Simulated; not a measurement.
# Hg2GeS4, PBE: a self-consistent calculation at fixed positions

Program: an electronic-structure code (development build), plane waves with its own PAW datasets. The cell is a known structure type with other elements put in, then strained and with its atoms displaced. It was generated, and needn't be a real material.

## Input

Lengths are in Å, energies in eV and positions fractional. Keys for the starting density, mixing and convergence are left out.

```yaml
crystal:
  lattice:
    - [0.00773, 5.524589, -0.008187]
    - [5.508815, 0.00773, -0.00435]
    - [2.762585, 2.774275, -5.446523]
  atoms:
    - { symbol: Hg, position: [0.743575, 0.25228, 0.502201] }
    - { symbol: Hg, position: [0.495743, 0.493639, 0.001137] }
    - { symbol: Ge, position: [0.250622, 0.755429, 0.495538] }
    - { symbol: S, position: [0.122007, 0.683201, 0.229291] }
    - { symbol: S, position: [0.307039, 0.352507, 0.76629] }
    - { symbol: S, position: [0.642986, 0.090272, 0.231415] }
    - { symbol: S, position: [0.916544, 0.878604, 0.777794] }
kpoints:
  mp_grid: { grid: [4, 4, 4], shift: [0.0, 0.0, 0.0] }
magnetization:
  spin_polarized: false
scf:
  occupations: { method: fermi_dirac, width: 0.0132 }
  lower_state_search: "off"
hamiltonian:
  pseudopotentials: { kind: paw }
  xc: pbe
total_charge: 2
basis:
  ecutwfc: 420
```

## Result

- Free energy: -35544.6167 eV per cell, -5077.8024 eV per atom (its zero depends on the PAW datasets)
- Energy extrapolated to zero smearing: -35544.6139 eV per cell
- Valence electrons: 76
- k-points at the start of the run: 36
- Spin: not polarised

Electrons near each atom are the smooth valence density's integral over a sphere (radii in Å: Hg 1.40, Ge 1.40, S 1.32). The spheres may overlap, only waves up to 11 Å⁻¹ are summed, and the values aren't ionic charges.

| Atom | Electrons |
|---|---|
| Hg 1 | 18.43 |
| Hg 2 | 18.47 |
| Ge 3 | 12.85 |
| S 4 | 5.05 |
| S 5 | 5.04 |
| S 6 | 5.08 |
| S 7 | 5.00 |

Long-wave Fourier components of the smooth valence density, as its integral over the cell times exp(-iG·r), in electrons:

| h k l | d, Å | Re | Im |
|---|---|---|---|
| 0 0 1 | 5.440 | -9.66 | -0.25 |
| 1 0 1 | 4.932 | -13.4 | -3.30 |
| 1 0 0 | 4.920 | -14.4 | 2.76 |
| 0 1 1 | 4.918 | -13.4 | 3.20 |
| 0 1 0 | 4.912 | -13.8 | -4.22 |
| 1 1 1 | 3.906 | -10.2 | 0.80 |
| 1 -1 0 | 3.895 | -10.5 | -1.34 |
| 1 1 2 | 3.178 | 35.9 | -9.42 |
| 1 -1 1 | 3.169 | 35.6 | 11.2 |
| 1 1 0 | 3.168 | 35.7 | 11.2 |
| 1 -1 -1 | 3.166 | 36.1 | -9.64 |
| 1 0 2 | 3.036 | -13.6 | 4.25 |
| 0 1 2 | 3.031 | -14.5 | -3.82 |
| 1 0 -1 | 3.028 | -12.5 | -4.47 |

This state isn't known to be the ground state.
